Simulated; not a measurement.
# Pd9Sc3, RPBE: a self-consistent calculation at fixed positions

Program: an electronic-structure code (development build), plane waves with its own PAW datasets. The cell is a slab in vacuum. It was generated, and needn't be a real material.

## Input

Lengths are in Å, energies in eV and positions fractional. Keys for the starting density, mixing and convergence are left out.

```yaml
crystal:
  lattice:
    - [3.966808, 0.0, 0.0]
    - [-0.003925, -3.964568, 0.0]
    - [0.0, 0.0, 26.92870541]
  atoms:
    - { symbol: Pd, position: [0.486003, 0.536564, 0.38973215] }
    - { symbol: Pd, position: [0.473988, 0.499724, 0.53540872] }
    - { symbol: Pd, position: [0.48159, 0.482901, 0.68160851] }
    - { symbol: Pd, position: [0.506039, 0.008297, 0.3156483] }
    - { symbol: Pd, position: [0.509697, 0.995323, 0.46531477] }
    - { symbol: Pd, position: [0.499917, 0.984505, 0.60682172] }
    - { symbol: Pd, position: [0.99999, 0.521351, 0.31679142] }
    - { symbol: Pd, position: [0.003918, 0.483495, 0.46203543] }
    - { symbol: Pd, position: [0.996455, 0.497779, 0.60710503] }
    - { symbol: Sc, position: [0.996822, 0.00629, 0.38621671] }
    - { symbol: Sc, position: [0.980086, 0.988323, 0.53351849] }
    - { symbol: Sc, position: [0.985965, 0.999682, 0.6843517] }
kpoints:
  mp_grid: { grid: [5, 5, 1], shift: [0.5, 0.5, 0.0] }
magnetization:
  spin_polarized: false
scf:
  occupations: { method: fermi_dirac, width: 0.0563 }
  lower_state_search: "off"
hamiltonian:
  pseudopotentials: { kind: paw }
  xc: rpbe
efield:
  axis: 3
  dipole_correction: true
basis:
  ecutwfc: 420
```

## Result

- Free energy: -69252.2079 eV per cell, -5771.0173 eV per atom (its zero depends on the PAW datasets)
- Energy extrapolated to zero smearing: -69252.1577 eV per cell
- Valence electrons: 195
- k-points at the start of the run: 13
- Spin: not polarised

Electrons near each atom are the smooth valence density's integral over a sphere (radii in Å: Pd 1.40, Sc 1.40). The spheres may overlap, only waves up to 11 Å⁻¹ are summed, and the values aren't ionic charges.

| Atom | Electrons |
|---|---|
| Pd 1 | 17.41 |
| Pd 2 | 17.47 |
| Pd 3 | 17.28 |
| Pd 4 | 17.23 |
| Pd 5 | 17.44 |
| Pd 6 | 17.40 |
| Pd 7 | 17.24 |
| Pd 8 | 17.43 |
| Pd 9 | 17.41 |
| Sc 10 | 9.71 |
| Sc 11 | 9.77 |
| Sc 12 | 9.45 |

Long-wave Fourier components of the smooth valence density, as its integral over the cell times exp(-iG·r), in electrons:

| h k l | d, Å | Re | Im |
|---|---|---|---|
| 0 0 1 | 26.929 | -139 | -4.65 |
| 0 0 2 | 13.464 | 27.4 | 2.00 |
| 0 0 3 | 8.976 | 38.8 | 5.14 |
| 0 0 4 | 6.732 | -23.6 | -6.65 |
| 0 0 5 | 5.386 | -19.0 | -2.16 |
| 0 0 6 | 4.488 | 24.7 | 14.1 |
| 1 0 0 | 3.967 | -18.5 | -1.97 |
| 0 1 0 | 3.965 | -18.3 | 3.19 |
| 1 0 1 | 3.925 | 14.2 | -2.00 |
| 1 0 -1 | 3.925 | 12.5 | 5.05 |
| 0 1 1 | 3.922 | 16.4 | -5.93 |
| 0 1 -1 | 3.922 | 10.1 | 0.95 |
| 0 0 7 | 3.847 | 5.62 | -18.5 |
| 1 0 2 | 3.805 | -3.53 | 1.70 |

This state isn't known to be the ground state.
